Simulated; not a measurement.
# Sn2H8, r2SCAN: a self-consistent calculation at fixed positions

Program: an electronic-structure code (development build), plane waves with its own PAW datasets. The cell is strained, with displaced atoms. It was generated, and needn't be a real material.

## Input

Lengths are in Å, energies in eV and positions fractional. Keys for the starting density, mixing and convergence are left out.

```yaml
crystal:
  lattice:
    - [0.006222, 4.421387, -0.007279]
    - [4.322825, -2.204622, 0.020855]
    - [-0.175871, 2.222709, -7.460277]
  atoms:
    - { symbol: Sn, position: [0.963664, 0.761489, 0.7473] }
    - { symbol: Sn, position: [0.012339, 0.237412, 0.267533] }
    - { symbol: H, position: [0.970374, 0.472964, 0.809928] }
    - { symbol: H, position: [0.345739, 0.056163, 0.68759] }
    - { symbol: H, position: [0.040666, 0.554111, 0.22112] }
    - { symbol: H, position: [0.643721, 0.942145, 0.308249] }
    - { symbol: H, position: [0.797742, 0.675214, 0.54274] }
    - { symbol: H, position: [0.717046, 0.866785, 0.939155] }
    - { symbol: H, position: [0.195739, 0.311683, 0.409052] }
    - { symbol: H, position: [0.321373, 0.172189, 0.087145] }
kpoints:
  mp_grid: { grid: [5, 4, 3], shift: [0.0, 0.0, 0.0] }
magnetization:
  spin_polarized: false
scf:
  occupations: { method: fermi_dirac, width: 0.0313 }
  lower_state_search: "off"
hamiltonian:
  pseudopotentials: { kind: paw }
  xc: r2scan
basis:
  ecutwfc: 500
```

## Result

- Free energy: -12200.8851 eV per cell, -1220.0885 eV per atom (its zero depends on the PAW datasets)
- Energy extrapolated to zero smearing: -12200.8851 eV per cell
- Valence electrons: 36
- k-points at the start of the run: 31
- Spin: not polarised

Electrons near each atom are the smooth valence density's integral over a sphere (radii in Å: Sn 1.40, H 0.66). The spheres may overlap, only waves up to 11 Å⁻¹ are summed, and the values aren't ionic charges.

| Atom | Electrons |
|---|---|
| Sn 1 | 12.65 |
| Sn 2 | 12.96 |
| H 3 | 0.74 |
| H 4 | 0.70 |
| H 5 | 0.73 |
| H 6 | 0.72 |
| H 7 | 0.61 |
| H 8 | 0.65 |
| H 9 | 0.82 |
| H 10 | 0.65 |

Long-wave Fourier components of the smooth valence density, as the integral over the cell of the density times exp(-iG·r), in electrons:

| h k l | d, Å | Re | Im |
|---|---|---|---|
| 0 0 1 | 7.456 | -1.77 | -0.41 |
| 0 1 0 | 4.324 | 1.79 | -0.04 |
| 1 0 0 | 3.820 | 19.7 | 1.36 |
| 1 -1 1 | 3.817 | 19.3 | 0.42 |
| 1 0 1 | 3.801 | -4.75 | -0.01 |
| 1 -1 0 | 3.788 | 4.50 | 0.20 |
| 0 1 -1 | 3.787 | 19.8 | 0.75 |
| 0 0 2 | 3.728 | -19.4 | 2.13 |
| 0 1 1 | 3.696 | -18.9 | 0.81 |
| 1 -1 2 | 3.108 | -5.77 | -0.03 |
| 1 0 -1 | 3.103 | 1.78 | 0.23 |
| 1 0 2 | 3.074 | -17.6 | 1.37 |
| 1 -1 -1 | 3.061 | -17.8 | -1.68 |
| 0 1 -2 | 2.863 | -2.73 | 0.20 |

This state isn't known to be the ground state.
